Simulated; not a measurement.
# Ge4Tb4Pt4, PBE: a self-consistent calculation at fixed positions

Program: an electronic-structure code (development build), plane waves with its own PAW datasets. The cell is strained, with displaced atoms. It was generated, and needn't be a real material.

## Input

Lengths are in Å, energies in eV and positions fractional. Keys for the starting density, mixing and convergence are left out.

```yaml
crystal:
  lattice:
    - [6.825976, 0.000492, 0.008544]
    - [0.000305, 4.248933, -0.00151]
    - [0.009239, -0.002634, 7.36554]
  atoms:
    - { symbol: Ge, position: [0.308131, 0.237024, 0.414041] }
    - { symbol: Ge, position: [0.180196, 0.764265, 0.930901] }
    - { symbol: Ge, position: [0.808366, 0.259627, 0.08634] }
    - { symbol: Ge, position: [0.715242, 0.777574, 0.588622] }
    - { symbol: Tb, position: [0.988101, 0.250721, 0.706233] }
    - { symbol: Tb, position: [0.521718, 0.760265, 0.191256] }
    - { symbol: Tb, position: [0.51161, 0.264571, 0.796576] }
    - { symbol: Tb, position: [0.987519, 0.75607, 0.293231] }
    - { symbol: Pt, position: [0.192951, 0.239024, 0.087077] }
    - { symbol: Pt, position: [0.314421, 0.78189, 0.608996] }
    - { symbol: Pt, position: [0.699638, 0.259815, 0.393736] }
    - { symbol: Pt, position: [0.790928, 0.824217, 0.881454] }
kpoints:
  mp_grid: { grid: [3, 4, 3], shift: [0.5, 0.0, 0.0] }
magnetization:
  spin_polarized: false
scf:
  occupations: { method: fermi_dirac }
  lower_state_search: "off"
hamiltonian:
  pseudopotentials: { kind: paw }
  xc: pbe
basis:
  ecutwfc: 420
```

## Result

- Free energy: -107036.7370 eV per cell, -8919.7281 eV per atom (its zero depends on the PAW datasets)
- Energy extrapolated to zero smearing: -107035.2095 eV per cell
- Valence electrons: 204
- k-points at the start of the run: 19
- Spin: not polarised

Electrons near each atom are the smooth valence density's integral over a sphere (radii in Å: Ge 1.40, Tb 1.40, Pt 1.40). The spheres may overlap, only waves up to 11 Å⁻¹ are summed, and the values aren't ionic charges.

| Atom | Electrons |
|---|---|
| Ge 1 | 13.26 |
| Ge 2 | 13.42 |
| Ge 3 | 13.49 |
| Ge 4 | 13.60 |
| Tb 5 | 17.11 |
| Tb 6 | 17.04 |
| Tb 7 | 17.08 |
| Tb 8 | 17.04 |
| Pt 9 | 17.34 |
| Pt 10 | 17.18 |
| Pt 11 | 17.32 |
| Pt 12 | 17.48 |

Long-wave Fourier components of the smooth valence density, as its integral over the cell times exp(-iG·r), in electrons:

| h k l | d, Å | Re | Im |
|---|---|---|---|
| 0 0 1 | 7.365 | 3.09 | 2.17 |
| 1 0 0 | 6.826 | 1.17 | 8.04 |
| 1 0 1 | 5.013 | 11.0 | -2.72 |
| 1 0 -1 | 5.000 | 11.5 | -1.26 |
| 0 1 0 | 4.249 | 12.5 | -1.88 |
| 0 0 2 | 3.683 | -9.90 | -1.91 |
| 0 1 -1 | 3.682 | 1.80 | -4.80 |
| 0 1 1 | 3.679 | 1.12 | 3.82 |
| 1 1 0 | 3.607 | 0.41 | 0.95 |
| 1 -1 0 | 3.607 | 2.10 | 1.44 |
| 2 0 0 | 3.413 | -19.2 | -0.29 |
| 1 0 2 | 3.244 | -8.66 | -8.41 |
| 1 -1 1 | 3.242 | -1.51 | 5.45 |
| 1 1 1 | 3.241 | -1.61 | 4.20 |

This state isn't known to be the ground state.
